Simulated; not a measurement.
# V4O12Li4, PBE +U: a self-consistent calculation at fixed positions

Program: an electronic-structure code (development build), plane waves with its own PAW datasets. The cell is a known structure type with other elements put in, at an estimated volume. It was generated, and needn't be a real material.

## Input

Lengths are in Å, energies in eV and positions fractional. Keys for the starting density, mixing and convergence are left out.

```yaml
crystal:
  lattice:
    - [5.12254531, 8.87250032, 0.0]
    - [-2.56127265, 4.43625016, 0.0]
    - [0.0, -2.95750045, 4.59962854]
  atoms:
    - { symbol: V, position: [3.0e-05, 6.0e-05, 0.00018] }
    - { symbol: V, position: [0.50003, 6.0e-05, 0.00018] }
    - { symbol: V, position: [0.25003, 0.50006, 0.50018] }
    - { symbol: V, position: [0.75003, 0.50006, 0.50018] }
    - { symbol: O, position: [0.055825, 0.35879, 0.19131] }
    - { symbol: O, position: [0.555825, 0.35879, 0.19131] }
    - { symbol: O, position: [0.360435, 0.11165, 0.19131] }
    - { symbol: O, position: [0.860435, 0.11165, 0.19131] }
    - { symbol: O, position: [0.179395, 0.72087, 0.19131] }
    - { symbol: O, position: [0.679395, 0.72087, 0.19131] }
    - { symbol: O, position: [0.110435, 0.85879, 0.69131] }
    - { symbol: O, position: [0.610435, 0.85879, 0.69131] }
    - { symbol: O, position: [0.429395, 0.61165, 0.69131] }
    - { symbol: O, position: [0.929395, 0.61165, 0.69131] }
    - { symbol: O, position: [0.305825, 0.22087, 0.69131] }
    - { symbol: O, position: [0.805825, 0.22087, 0.69131] }
    - { symbol: Li, position: [0.14015, 0.2803, 0.8409] }
    - { symbol: Li, position: [0.64015, 0.2803, 0.8409] }
    - { symbol: Li, position: [0.39015, 0.7803, 0.3409] }
    - { symbol: Li, position: [0.89015, 0.7803, 0.3409] }
kpoints:
  mp_grid: { grid: [2, 4, 4], shift: [0.0, 0.0, 0.5] }
magnetization:
  spin_polarized: true
scf:
  occupations: { method: gaussian, width: 0.0599 }
hamiltonian:
  pseudopotentials: { kind: paw }
  xc: pbe
  hubbard:
    projectors: all-electron-ortho-atomic
    sites: [{ species: V, l: d, u_eff: 2.01 }]
basis:
  ecutwfc: 420
```

## Result

- Free energy: -19282.5838 eV per cell, -964.1292 eV per atom (its zero depends on the PAW datasets)
- Energy extrapolated to zero smearing: -19282.5838 eV per cell
- Valence electrons: 136
- k-points at the start of the run: 16 (the crystal's symmetry wasn't imposed)
- Spin: collinear, with every site's spin moment under 0.01 μB

Electrons near each atom are the smooth valence density's integral over a sphere (radii in Å: V 1.40, O 0.95, Li 1.40). The spheres may overlap, only waves up to 11 Å⁻¹ are summed, and the values aren't ionic charges.

| Atom | Electrons |
|---|---|
| V 1 | 12.93 |
| V 2 | 12.93 |
| V 3 | 12.93 |
| V 4 | 12.93 |
| O 5 | 5.62 |
| O 6 | 5.62 |
| O 7 | 5.62 |
| O 8 | 5.62 |
| O 9 | 5.62 |
| O 10 | 5.62 |
| O 11 | 5.62 |
| O 12 | 5.62 |
| O 13 | 5.62 |
| O 14 | 5.62 |
| O 15 | 5.62 |
| O 16 | 5.62 |
| Li 17 | 3.21 |
| Li 18 | 3.21 |
| Li 19 | 3.21 |
| Li 20 | 3.21 |

Long-wave Fourier components of the smooth valence density, as the integral over the cell of the density times exp(-iG·r), in electrons:

| h k l | d, Å | Re | Im |
|---|---|---|---|
| 2 0 -1 | 3.732 | 36.9 | -6.98 |
| 0 1 -1 | 3.732 | 36.9 | -6.98 |
| 2 1 0 | 3.732 | 36.9 | 6.98 |
| 2 0 1 | 2.723 | 28.0 | -7.03 |
| 0 1 1 | 2.723 | 28.0 | -7.03 |
| 2 1 -2 | 2.723 | 28.0 | 7.03 |
| 2 -1 0 | 2.561 | 13.2 | 0.00 |
| 4 1 -1 | 2.561 | 13.2 | 0.00 |
| 2 2 -1 | 2.561 | 13.2 | 0.00 |
| 0 0 2 | 2.300 | -8.23 | -23.1 |
| 2 -1 1 | 2.238 | 30.9 | 12.0 |
| 2 -1 -1 | 2.238 | -30.9 | 12.0 |
| 4 1 -2 | 2.238 | 30.9 | -12.0 |
| 2 2 -2 | 2.238 | -30.9 | 12.0 |

This state isn't known to be the ground state.
